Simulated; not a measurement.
# F6Cd2Zr, a composed functional: a self-consistent calculation at fixed positions

Program: an electronic-structure code (development build), plane waves with its own PAW datasets. The cell is a known structure type with other elements put in, at an estimated volume. It was generated, and needn't be a real material.

## Input

Lengths are in Å, energies in eV and positions fractional. Keys for the starting density, mixing and convergence are left out.

```yaml
crystal:
  lattice:
    - [5.571764, 0.0, 0.0]
    - [-2.785882, 4.825292, 0.0]
    - [0.0, 0.0, 4.359724]
  atoms:
    - { symbol: F, position: [0.167, 0.833, 0.206] }
    - { symbol: F, position: [0.167, 0.334, 0.206] }
    - { symbol: F, position: [0.666, 0.833, 0.206] }
    - { symbol: F, position: [0.833, 0.167, 0.794] }
    - { symbol: F, position: [0.334, 0.167, 0.794] }
    - { symbol: F, position: [0.833, 0.666, 0.794] }
    - { symbol: Cd, position: [0.3333, 0.6667, 0.691] }
    - { symbol: Cd, position: [0.6667, 0.3333, 0.309] }
    - { symbol: Zr, position: [0.0, 0.0, 0.0] }
kpoints:
  mp_grid: { grid: [2, 2, 3], shift: [0, 0, 0] }
magnetization:
  spin_polarized: false
scf:
  occupations: { method: fermi_dirac }
hamiltonian:
  pseudopotentials: { kind: paw }
  xc: { preset: r2scan0, exx: 0.21 }
basis:
  ecutwfc: 500
```

## Result

The hybrid ran on the mesh above. Its free energy and density were then corrected to a 4×4×4 mesh, by adding the change that an r2SCAN run showed between the two meshes.

- Free energy: -25590.6164 eV per cell, -2843.4018 eV per atom (its zero depends on the PAW datasets)
- Valence electrons: 94
- k-points at the start of the run: 6
- Spin: not polarised

Electrons near each atom are the smooth valence density's integral over a sphere (radii in Å: F 0.96, Cd 1.40, Zr 1.40). The spheres may overlap, only waves up to 11 Å⁻¹ are summed, and the values aren't ionic charges.

| Atom | Electrons |
|---|---|
| F 1 | 6.87 |
| F 2 | 6.87 |
| F 3 | 6.87 |
| F 4 | 6.87 |
| F 5 | 6.87 |
| F 6 | 6.87 |
| Cd 7 | 18.45 |
| Cd 8 | 18.45 |
| Zr 9 | 12.22 |

Long-wave Fourier components of the smooth valence density, as its integral over the cell times exp(-iG·r), in electrons:

| h k l | d, Å | Re | Im |
|---|---|---|---|
| 0 1 0 | 4.825 | -1.87 | 0.00 |
| 1 0 0 | 4.825 | -1.87 | 0.00 |
| 1 -1 0 | 4.825 | -1.89 | 0.00 |
| 0 0 1 | 4.360 | 6.64 | 0.00 |
| 0 1 1 | 3.235 | -0.12 | 0.00 |
| 0 1 -1 | 3.235 | 26.2 | 0.00 |
| 1 0 1 | 3.235 | 26.2 | 0.00 |
| 1 0 -1 | 3.235 | -0.12 | 0.00 |
| 1 -1 1 | 3.235 | -0.10 | 0.00 |
| 1 -1 -1 | 3.235 | 26.2 | 0.00 |
| 1 1 0 | 2.786 | 20.3 | 0.00 |
| 1 -2 0 | 2.786 | 20.3 | 0.00 |
| 2 -1 0 | 2.786 | 20.3 | 0.00 |
| 0 2 0 | 2.413 | -21.4 | 0.00 |

This state isn't known to be the ground state.
